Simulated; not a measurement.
# Ba2Ti2O6, r2SCAN +U: a self-consistent calculation at fixed positions

Program: an electronic-structure code (development build), plane waves with its own PAW datasets. The cell matches entry 9016084 of the Crystallography Open Database, at 1.015 times its volume per atom.

## Input

Lengths are in Å, energies in eV and positions fractional. Keys for the starting density, mixing and convergence are left out.

```yaml
crystal:
  lattice:
    - [-4.00400602, 0.0, 0.0]
    - [0.0, -2.85122494, 2.86001865]
    - [0.0, 5.70244987, 5.72003731]
  atoms:
    - { symbol: Ba, position: [0.0, 0.0, 0.0] }
    - { symbol: Ba, position: [0.0, 0.0, 0.5] }
    - { symbol: Ti, position: [0.5, 0.5079, 0.25395] }
    - { symbol: Ti, position: [0.5, 0.5079, 0.75395] }
    - { symbol: O, position: [0.0, 0.4921, 0.24605] }
    - { symbol: O, position: [0.0, 0.4921, 0.74605] }
    - { symbol: O, position: [0.5, 0.99371, 0.251255] }
    - { symbol: O, position: [0.5, 0.99371, 0.751255] }
    - { symbol: O, position: [0.5, 0.50251, 0.496855] }
    - { symbol: O, position: [0.5, 0.50251, 0.996855] }
kpoints:
  mp_grid: { grid: [5, 5, 3], shift: [0.0, 0.0, 0.0] }
magnetization:
  spin_polarized: false
scf:
  occupations: { method: tetrahedron }
hamiltonian:
  pseudopotentials: { kind: paw }
  xc: r2scan
  hubbard:
    projectors: all-electron-ortho-atomic
    sites: [{ species: Ti, l: d, u_eff: 4.34 }]
basis:
  ecutwfc: 500
```

## Result

- Free energy: -20360.2939 eV per cell, -2036.0294 eV per atom (its zero depends on the PAW datasets)
- Valence electrons: 80
- k-points at the start of the run: 24
- Spin: not polarised

Electrons near each atom are the smooth valence density's integral over a sphere (radii in Å: Ba 1.40, Ti 1.40, O 0.95). The spheres may overlap, only waves up to 11 Å⁻¹ are summed, and the values aren't ionic charges.

| Atom | Electrons |
|---|---|
| Ba 1 | 7.43 |
| Ba 2 | 7.43 |
| Ti 3 | 11.45 |
| Ti 4 | 11.45 |
| O 5 | 5.76 |
| O 6 | 5.76 |
| O 7 | 5.76 |
| O 8 | 5.76 |
| O 9 | 5.76 |
| O 10 | 5.76 |

Eigenvalues of the Hubbard occupation matrices (for one spin):

- Ti 3 3d: 0.16 0.16 0.16 0.28 0.28
- Ti 4 3d: 0.16 0.16 0.16 0.28 0.28

Long-wave Fourier components of the smooth valence density, as its integral over the cell times exp(-iG·r), in electrons:

| h k l | d, Å | Re | Im |
|---|---|---|---|
| 0 0 2 | 4.038 | -16.9 | 0.93 |
| 0 1 0 | 4.038 | -16.9 | 0.93 |
| 1 0 0 | 4.004 | -16.9 | 0.00 |
| 0 1 2 | 2.860 | 10.8 | -0.94 |
| 0 1 -2 | 2.851 | 10.9 | 0.00 |
| 1 0 2 | 2.843 | 10.8 | -1.62 |
| 1 0 -2 | 2.843 | 10.8 | 1.62 |
| 1 1 0 | 2.843 | 10.8 | -1.62 |
| 1 -1 0 | 2.843 | 10.8 | 1.62 |
| 1 1 2 | 2.327 | 14.6 | 2.24 |
| 1 -1 -2 | 2.327 | 14.6 | -2.24 |
| 1 1 -2 | 2.322 | 14.5 | 0.00 |
| 1 -1 2 | 2.322 | 14.5 | 0.00 |
| 0 0 4 | 2.019 | 30.0 | -0.01 |

This state isn't known to be the ground state.
